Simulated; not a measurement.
# Tm2B4Co6, PBE: a self-consistent calculation at fixed positions

Program: an electronic-structure code (development build), plane waves with its own PAW datasets. The cell is a slab in vacuum. It was generated, and needn't be a real material.

## Input

Lengths are in Å, energies in eV and positions fractional. Keys for the starting density, mixing and convergence are left out.

```yaml
crystal:
  lattice:
    - [5.094568, 0.0, 0.0]
    - [0.077587, 3.070967, 0.0]
    - [0.0, 0.0, 15.699989]
  atoms:
    - { symbol: Tm, position: [0.389736, 0.001116, 0.218537] }
    - { symbol: Tm, position: [0.940171, 0.006419, 0.489825] }
    - { symbol: B, position: [0.419902, 0.972869, 0.043282] }
    - { symbol: B, position: [0.920608, 0.961975, 0.312618] }
    - { symbol: B, position: [0.92086, 0.0341, 0.124476] }
    - { symbol: B, position: [0.378701, 0.009654, 0.398847] }
    - { symbol: Co, position: [0.686221, 0.513289, 0.088113] }
    - { symbol: Co, position: [0.126338, 0.517962, 0.362356] }
    - { symbol: Co, position: [0.15175, 0.489338, 0.085909] }
    - { symbol: Co, position: [0.655327, 0.475878, 0.353646] }
    - { symbol: Co, position: [0.924497, 0.511149, 0.221241] }
    - { symbol: Co, position: [0.410813, 0.516929, 0.489909] }
kpoints:
  mp_grid: { grid: [4, 6, 1], shift: [0.5, 0.5, 0.0] }
magnetization:
  spin_polarized: false
scf:
  occupations: { method: fermi_dirac }
  lower_state_search: "off"
hamiltonian:
  pseudopotentials: { kind: paw }
  xc: pbe
basis:
  ecutwfc: 420
```

## Result

- Free energy: -57202.3365 eV per cell, -4766.8614 eV per atom (its zero depends on the PAW datasets)
- Energy extrapolated to zero smearing: -57201.8014 eV per cell
- Valence electrons: 160
- k-points at the start of the run: 12
- Spin: not polarised

Electrons near each atom are the smooth valence density's integral over a sphere (radii in Å: Tm 1.40, B 1.15, Co 1.39). The spheres may overlap, only waves up to 11 Å⁻¹ are summed, and the values aren't ionic charges.

| Atom | Electrons |
|---|---|
| Tm 1 | 21.02 |
| Tm 2 | 21.07 |
| B 3 | 2.53 |
| B 4 | 3.15 |
| B 5 | 3.07 |
| B 6 | 2.93 |
| Co 7 | 17.13 |
| Co 8 | 17.58 |
| Co 9 | 17.16 |
| Co 10 | 17.09 |
| Co 11 | 17.30 |
| Co 12 | 16.73 |

Long-wave Fourier components of the smooth valence density, as the integral over the cell of the density times exp(-iG·r), in electrons:

| h k l | d, Å | Re | Im |
|---|---|---|---|
| 0 0 1 | 15.700 | -22.8 | -92.0 |
| 0 0 2 | 7.850 | 11.6 | -5.80 |
| 0 0 3 | 5.233 | -25.5 | -26.0 |
| 1 0 0 | 5.093 | 9.12 | -3.69 |
| 1 0 1 | 4.844 | -7.14 | -2.38 |
| 1 0 -1 | 4.844 | -2.75 | 4.28 |
| 1 0 2 | 4.272 | 3.98 | 1.38 |
| 1 0 -2 | 4.272 | 5.81 | 0.21 |
| 0 0 4 | 3.925 | 9.83 | -6.62 |
| 1 0 3 | 3.650 | -0.40 | 0.21 |
| 1 0 -3 | 3.650 | -5.99 | 9.33 |
| 0 0 5 | 3.140 | -22.2 | -11.3 |
| 1 0 4 | 3.109 | 7.12 | -7.81 |
| 1 0 -4 | 3.109 | -8.15 | -3.35 |

This state isn't known to be the ground state. Spin polarisation was switched off, and a magnetic state may lie much lower.
